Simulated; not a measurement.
# CaAu2Ge2, r2SCAN: a self-consistent calculation at fixed positions

Program: an electronic-structure code (development build), plane waves with its own PAW datasets. The cell is strained, with displaced atoms. It was generated, and needn't be a real material.

## Input

Lengths are in Å, energies in eV and positions fractional. Keys for the starting density, mixing and convergence are left out.

```yaml
crystal:
  lattice:
    - [-0.00239, 4.350337, 0.164802]
    - [4.767448, -0.00239, -0.035901]
    - [2.42398, 1.983688, -5.192629]
  atoms:
    - { symbol: Ca, position: [0.991732, 0.008542, 0.023935] }
    - { symbol: Au, position: [0.777259, 0.275138, 0.491741] }
    - { symbol: Au, position: [0.235747, 0.757263, 0.510666] }
    - { symbol: Ge, position: [0.374099, 0.375064, 0.251888] }
    - { symbol: Ge, position: [0.619454, 0.621288, 0.767208] }
kpoints:
  mp_grid: { grid: [5, 4, 4], shift: [0.0, 0.5, 0.5] }
magnetization:
  spin_polarized: false
scf:
  occupations: { method: fermi_dirac }
  lower_state_search: "off"
hamiltonian:
  pseudopotentials: { kind: paw }
  xc: r2scan
basis:
  ecutwfc: 500
```

## Result

- Free energy: -36756.4509 eV per cell, -7351.2902 eV per atom (its zero depends on the PAW datasets)
- Energy extrapolated to zero smearing: -36756.4188 eV per cell
- Valence electrons: 76
- k-points at the start of the run: 40
- Spin: not polarised

Electrons near each atom are the smooth valence density's integral over a sphere (radii in Å: Ca 1.40, Au 1.40, Ge 1.40). The spheres may overlap, only waves up to 11 Å⁻¹ are summed, and the values aren't ionic charges.

| Atom | Electrons |
|---|---|
| Ca 1 | 8.27 |
| Au 2 | 17.95 |
| Au 3 | 17.95 |
| Ge 4 | 13.08 |
| Ge 5 | 13.01 |

Long-wave Fourier components of the smooth valence density, as its integral over the cell times exp(-iG·r), in electrons:

| h k l | d, Å | Re | Im |
|---|---|---|---|
| 0 0 1 | 5.246 | -23.2 | -1.01 |
| 0 1 1 | 4.365 | -9.94 | -0.64 |
| 0 1 0 | 4.315 | -11.0 | -0.39 |
| 1 0 0 | 4.121 | -5.44 | -0.11 |
| 1 0 1 | 3.911 | -11.4 | 0.07 |
| 1 -1 0 | 3.210 | 1.10 | -0.72 |
| 1 1 1 | 3.209 | 1.40 | 2.25 |
| 0 1 2 | 2.841 | 18.3 | -3.32 |
| 1 0 -1 | 2.828 | 13.2 | 2.19 |
| 1 -1 -1 | 2.821 | 28.0 | 2.90 |
| 0 1 -1 | 2.799 | 19.9 | 1.14 |
| 1 1 0 | 2.793 | 27.0 | -3.07 |
| 1 1 2 | 2.685 | 26.8 | -4.91 |
| 1 -1 1 | 2.662 | 26.6 | 0.85 |

This state isn't known to be the ground state.
